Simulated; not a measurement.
# Si4Ta4Ir4, r2SCAN +U: a self-consistent calculation at fixed positions

Program: an electronic-structure code (development build), plane waves with its own PAW datasets. The cell is strained, with displaced atoms. It was generated, and needn't be a real material.

## Input

Lengths are in Å, energies in eV and positions fractional. Keys for the starting density, mixing and convergence are left out.

```yaml
crystal:
  lattice:
    - [6.301592, -0.089251, 0.080445]
    - [-0.052966, 3.669962, 0.03423]
    - [0.091623, 0.065695, 6.993881]
  atoms:
    - { symbol: Si, position: [0.731722, 0.238982, 0.375088] }
    - { symbol: Si, position: [0.755056, 0.746605, 0.888323] }
    - { symbol: Si, position: [0.226524, 0.249352, 0.116594] }
    - { symbol: Si, position: [0.257636, 0.749208, 0.613212] }
    - { symbol: Ta, position: [0.990629, 0.244296, 0.661217] }
    - { symbol: Ta, position: [0.520956, 0.744498, 0.173129] }
    - { symbol: Ta, position: [0.466192, 0.280578, 0.819697] }
    - { symbol: Ta, position: [0.011907, 0.771364, 0.325295] }
    - { symbol: Ir, position: [0.358586, 0.283268, 0.444071] }
    - { symbol: Ir, position: [0.167856, 0.760239, 0.952263] }
    - { symbol: Ir, position: [0.840435, 0.255843, 0.072601] }
    - { symbol: Ir, position: [0.64123, 0.7532, 0.560538] }
kpoints:
  mp_grid: { grid: [3, 5, 3], shift: [0.5, 0.5, 0.0] }
magnetization:
  spin_polarized: false
scf:
  occupations: { method: fermi_dirac, width: 0.0264 }
  lower_state_search: "off"
hamiltonian:
  pseudopotentials: { kind: paw }
  xc: r2scan
  hubbard:
    projectors: all-electron-ortho-atomic
    sites: [{ species: Ir, l: d, u_eff: 3.48 }]
basis:
  ecutwfc: 500
```

## Result

- Free energy: -90125.2122 eV per cell, -7510.4343 eV per atom (its zero depends on the PAW datasets)
- Energy extrapolated to zero smearing: -90125.2086 eV per cell
- Valence electrons: 136
- k-points at the start of the run: 23
- Spin: not polarised

Electrons near each atom are the smooth valence density's integral over a sphere (radii in Å: Si 1.40, Ta 1.40, Ir 1.40). The spheres may overlap, only waves up to 11 Å⁻¹ are summed, and the values aren't ionic charges.

| Atom | Electrons |
|---|---|
| Si 1 | 4.92 |
| Si 2 | 4.45 |
| Si 3 | 4.85 |
| Si 4 | 4.82 |
| Ta 5 | 11.37 |
| Ta 6 | 11.49 |
| Ta 7 | 11.46 |
| Ta 8 | 11.47 |
| Ir 9 | 16.88 |
| Ir 10 | 16.83 |
| Ir 11 | 16.83 |
| Ir 12 | 16.80 |

Eigenvalues of the Hubbard occupation matrices (for one spin):

- Ir 9 5d: 0.76 0.80 0.82 0.84 0.88
- Ir 10 5d: 0.78 0.80 0.83 0.84 0.86
- Ir 11 5d: 0.78 0.81 0.82 0.84 0.87
- Ir 12 5d: 0.77 0.80 0.82 0.83 0.88

Long-wave Fourier components of the smooth valence density, as the integral over the cell of the density times exp(-iG·r), in electrons:

| h k l | d, Å | Re | Im |
|---|---|---|---|
| 0 0 1 | 6.991 | -1.19 | -2.31 |
| 1 0 0 | 6.298 | -3.12 | -1.44 |
| 1 0 1 | 4.742 | 14.6 | -2.99 |
| 1 0 -1 | 4.619 | 8.57 | 1.05 |
| 0 1 0 | 3.668 | -2.29 | 0.33 |
| 0 0 2 | 3.496 | 17.1 | -4.24 |
| 0 1 1 | 3.274 | 6.75 | 0.83 |
| 0 1 -1 | 3.223 | -5.00 | 1.88 |
| 1 -1 0 | 3.211 | 3.80 | 2.25 |
| 2 0 0 | 3.149 | 7.64 | 0.85 |
| 1 1 0 | 3.131 | 4.56 | 0.23 |
| 1 0 2 | 3.091 | 19.6 | -3.63 |
| 1 0 -2 | 3.023 | -21.2 | -0.38 |
| 1 -1 -1 | 2.921 | -25.8 | -4.40 |

This state isn't known to be the ground state.
